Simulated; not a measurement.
# Bi4Pt6S4Ni, r2SCAN: a self-consistent calculation at fixed positions

Program: an electronic-structure code (development build), plane waves with its own PAW datasets. The cell is a crystal's, with a point defect. It was generated, and needn't be a real material.

## Input

Lengths are in Å, energies in eV and positions fractional. Keys for the starting density, mixing and convergence are left out.

```yaml
crystal:
  lattice:
    - [-4.357657, 4.262413, 4.347943]
    - [4.253775, -4.344419, 4.326067]
    - [4.315855, 4.302617, -4.429949]
  atoms:
    - { symbol: Bi, position: [0.483627, 0.987258, 0.487363] }
    - { symbol: Bi, position: [0.980473, 0.016098, 0.001297] }
    - { symbol: Bi, position: [0.969171, 0.459313, 0.478379] }
    - { symbol: Bi, position: [0.493796, 0.511772, 0.9772] }
    - { symbol: Pt, position: [0.262546, 0.574957, 0.309524] }
    - { symbol: Pt, position: [0.755975, 0.95715, 0.207229] }
    - { symbol: Pt, position: [0.270982, 0.267531, 0.545814] }
    - { symbol: Pt, position: [0.23059, 0.776463, 0.980701] }
    - { symbol: Pt, position: [0.56724, 0.283864, 0.257362] }
    - { symbol: Pt, position: [0.908875, 0.215084, 0.725832] }
    - { symbol: S, position: [0.921255, 0.486158, 0.007273] }
    - { symbol: S, position: [0.995849, 0.92604, 0.445119] }
    - { symbol: S, position: [0.532262, 0.542923, 0.536731] }
    - { symbol: S, position: [0.512901, 0.050354, 0.960201] }
    - { symbol: Ni, position: [0.773397, 0.632421, 0.868957], spin: 2.0 }
kpoints:
  mp_grid: { grid: [3, 3, 3], shift: [0.5, 0.0, 0.0] }
magnetization:
  spin_polarized: true
scf:
  occupations: { method: fermi_dirac }
hamiltonian:
  pseudopotentials: { kind: paw }
  xc: r2scan
total_charge: 2
basis:
  ecutwfc: 500
```

## Result

- Free energy: -134360.8263 eV per cell, -8957.3884 eV per atom (its zero depends on the PAW datasets)
- Energy extrapolated to zero smearing: -134360.7502 eV per cell
- Valence electrons: 208
- k-points at the start of the run: 14
- Spin: collinear, with every site's spin moment under 0.01 μB

Electrons near each atom are the smooth valence density's integral over a sphere (radii in Å: Bi 1.40, Pt 1.40, S 1.32, Ni 1.38). The spheres may overlap, only waves up to 11 Å⁻¹ are summed, and the values aren't ionic charges.

| Atom | Electrons |
|---|---|
| Bi 1 | 12.79 |
| Bi 2 | 12.76 |
| Bi 3 | 12.77 |
| Bi 4 | 12.79 |
| Pt 5 | 17.07 |
| Pt 6 | 17.13 |
| Pt 7 | 17.07 |
| Pt 8 | 16.74 |
| Pt 9 | 17.28 |
| Pt 10 | 16.93 |
| S 11 | 5.53 |
| S 12 | 5.43 |
| S 13 | 5.55 |
| S 14 | 5.53 |
| Ni 15 | 18.14 |

Long-wave Fourier components of the smooth valence density, as its integral over the cell times exp(-iG·r), in electrons:

| h k l | d, Å | Re | Im |
|---|---|---|---|
| 1 0 -1 | 6.170 | 11.8 | -2.26 |
| 0 1 -1 | 6.152 | 0.82 | 42.7 |
| 1 -1 0 | 6.088 | 0.90 | 11.0 |
| 1 0 0 | 6.035 | -0.21 | 6.20 |
| 0 0 1 | 6.026 | 7.42 | -11.8 |
| 0 1 0 | 6.022 | -9.26 | -8.04 |
| 1 1 -1 | 4.335 | -10.4 | 7.52 |
| 1 -1 -1 | 4.284 | 4.09 | -23.5 |
| 1 -1 1 | 4.282 | 18.2 | -1.18 |
| 1 1 -2 | 3.571 | -19.2 | -23.2 |
| 2 0 -1 | 3.537 | 9.91 | -8.67 |
| 2 -1 -1 | 3.534 | -6.12 | 37.3 |
| 1 0 -2 | 3.532 | 3.02 | -30.6 |
| 0 1 -2 | 3.528 | 24.1 | 38.2 |

This state isn't known to be the ground state.
